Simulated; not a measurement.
# TeCl6Rb2, PBE: a self-consistent calculation at fixed positions

Program: an electronic-structure code (development build), plane waves with its own PAW datasets. The cell is a known structure type with other elements put in, at an estimated volume. It was generated, and needn't be a real material.

## Input

Lengths are in Å, energies in eV and positions fractional. Keys for the starting density, mixing and convergence are left out.

```yaml
crystal:
  lattice:
    - [0.0, 5.122759, 5.122759]
    - [5.122759, 0.0, 5.122759]
    - [5.122759, 5.122759, 0.0]
  atoms:
    - { symbol: Te, position: [0.0, 0.0, 0.0] }
    - { symbol: Cl, position: [0.7601, 0.2399, 0.2399] }
    - { symbol: Cl, position: [0.2399, 0.7601, 0.2399] }
    - { symbol: Cl, position: [0.2399, 0.7601, 0.7601] }
    - { symbol: Cl, position: [0.7601, 0.2399, 0.7601] }
    - { symbol: Cl, position: [0.2399, 0.2399, 0.7601] }
    - { symbol: Cl, position: [0.7601, 0.7601, 0.2399] }
    - { symbol: Rb, position: [0.25, 0.25, 0.25] }
    - { symbol: Rb, position: [0.75, 0.75, 0.75] }
kpoints:
  mp_grid: { grid: [3, 3, 3], shift: [0.0, 0.0, 0.0] }
magnetization:
  spin_polarized: false
scf:
  occupations: { method: cold, width: 0.0249 }
  lower_state_search: "off"
hamiltonian:
  pseudopotentials: { kind: paw }
  xc: pbe
basis:
  ecutwfc: 420
```

## Result

- Free energy: -20002.7946 eV per cell, -2222.5327 eV per atom (its zero depends on the PAW datasets)
- Energy extrapolated to zero smearing: -20002.7946 eV per cell
- Valence electrons: 76
- k-points at the start of the run: 4
- Spin: not polarised

Electrons near each atom are the smooth valence density's integral over a sphere (radii in Å: Te 1.40, Cl 1.28, Rb 1.40). The spheres may overlap, only waves up to 11 Å⁻¹ are summed, and the values aren't ionic charges.

| Atom | Electrons |
|---|---|
| Te 1 | 14.06 |
| Cl 2 | 6.23 |
| Cl 3 | 6.23 |
| Cl 4 | 6.23 |
| Cl 5 | 6.23 |
| Cl 6 | 6.23 |
| Cl 7 | 6.23 |
| Rb 8 | 7.43 |
| Rb 9 | 7.43 |

Long-wave Fourier components of the smooth valence density, as its integral over the cell times exp(-iG·r), in electrons:

| h k l | d, Å | Re | Im |
|---|---|---|---|
| 0 0 1 | 5.915 | 15.6 | 0.00 |
| 0 1 0 | 5.915 | 15.6 | 0.00 |
| 1 0 0 | 5.915 | 15.6 | 0.00 |
| 1 1 1 | 5.915 | 15.6 | 0.00 |
| 0 1 1 | 5.123 | 10.8 | 0.00 |
| 1 0 1 | 5.123 | 10.8 | 0.00 |
| 1 1 0 | 5.123 | 10.8 | 0.00 |
| 0 1 -1 | 3.622 | 12.1 | 0.00 |
| 1 0 -1 | 3.622 | 12.1 | 0.00 |
| 1 1 2 | 3.622 | 12.1 | 0.00 |
| 1 -1 0 | 3.622 | 12.1 | 0.00 |
| 1 2 1 | 3.622 | 12.1 | 0.00 |
| 2 1 1 | 3.622 | 12.1 | 0.00 |
| 0 1 2 | 3.089 | 8.96 | 0.00 |

This state isn't known to be the ground state.
